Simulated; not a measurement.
# Ca2Bi4Se8, r2SCAN: a self-consistent calculation at fixed positions

Program: an electronic-structure code (development build), plane waves with its own PAW datasets. The cell is a known structure type with other elements put in, at an estimated volume. It was generated, and needn't be a real material.

## Input

Lengths are in Å, energies in eV and positions fractional. Keys for the starting density, mixing and convergence are left out.

```yaml
crystal:
  lattice:
    - [0.0, 5.708247, 5.708247]
    - [5.708247, 0.0, 5.708247]
    - [5.708247, 5.708247, 0.0]
  atoms:
    - { symbol: Ca, position: [0.0, 0.0, 0.0] }
    - { symbol: Ca, position: [0.25, 0.25, 0.25] }
    - { symbol: Bi, position: [0.625, 0.625, 0.625] }
    - { symbol: Bi, position: [0.125, 0.625, 0.625] }
    - { symbol: Bi, position: [0.625, 0.625, 0.125] }
    - { symbol: Bi, position: [0.625, 0.125, 0.625] }
    - { symbol: Se, position: [0.393, 0.393, 0.393] }
    - { symbol: Se, position: [0.429, 0.857, 0.857] }
    - { symbol: Se, position: [0.393, 0.393, 0.821] }
    - { symbol: Se, position: [0.857, 0.429, 0.857] }
    - { symbol: Se, position: [0.821, 0.393, 0.393] }
    - { symbol: Se, position: [0.857, 0.857, 0.857] }
    - { symbol: Se, position: [0.393, 0.821, 0.393] }
    - { symbol: Se, position: [0.857, 0.857, 0.429] }
kpoints:
  mp_grid: { grid: [3, 3, 3], shift: [0.0, 0.0, 0.0] }
magnetization:
  spin_polarized: false
scf:
  occupations: { method: fermi_dirac, width: 0.1031 }
  lower_state_search: "off"
hamiltonian:
  pseudopotentials: { kind: paw }
  xc: r2scan
basis:
  ecutwfc: 500
```

## Result

- Free energy: -97118.2108 eV per cell, -6937.0151 eV per atom (its zero depends on the PAW datasets)
- Energy extrapolated to zero smearing: -97118.2098 eV per cell
- Valence electrons: 208
- k-points at the start of the run: 4
- Spin: not polarised

Electrons near each atom are the smooth valence density's integral over a sphere (radii in Å: Ca 1.40, Bi 1.40, Se 1.40). The spheres may overlap, only waves up to 11 Å⁻¹ are summed, and the values aren't ionic charges.

| Atom | Electrons |
|---|---|
| Ca 1 | 8.43 |
| Ca 2 | 8.43 |
| Bi 3 | 12.96 |
| Bi 4 | 12.96 |
| Bi 5 | 12.96 |
| Bi 6 | 12.96 |
| Se 7 | 15.29 |
| Se 8 | 15.29 |
| Se 9 | 15.29 |
| Se 10 | 15.29 |
| Se 11 | 15.29 |
| Se 12 | 15.29 |
| Se 13 | 15.29 |
| Se 14 | 15.29 |

Long-wave Fourier components of the smooth valence density, as its integral over the cell times exp(-iG·r), in electrons:

| h k l | d, Å | Re | Im |
|---|---|---|---|
| 0 0 1 | 6.591 | -23.5 | 23.5 |
| 0 1 0 | 6.591 | -23.5 | 23.5 |
| 1 0 0 | 6.591 | -23.5 | 23.5 |
| 1 1 1 | 6.591 | -23.5 | -23.5 |
| 0 1 -1 | 4.036 | 18.8 | 0.00 |
| 1 0 -1 | 4.036 | 18.8 | 0.00 |
| 1 1 2 | 4.036 | 18.8 | 0.00 |
| 1 2 1 | 4.036 | 18.8 | 0.00 |
| 1 -1 0 | 4.036 | 18.8 | 0.00 |
| 2 1 1 | 4.036 | 18.8 | 0.00 |
| 0 1 2 | 3.442 | 14.8 | 14.8 |
| 0 2 1 | 3.442 | 14.8 | 14.8 |
| 1 0 2 | 3.442 | 14.8 | 14.8 |
| 1 1 -1 | 3.442 | 14.8 | -14.8 |

This state isn't known to be the ground state.
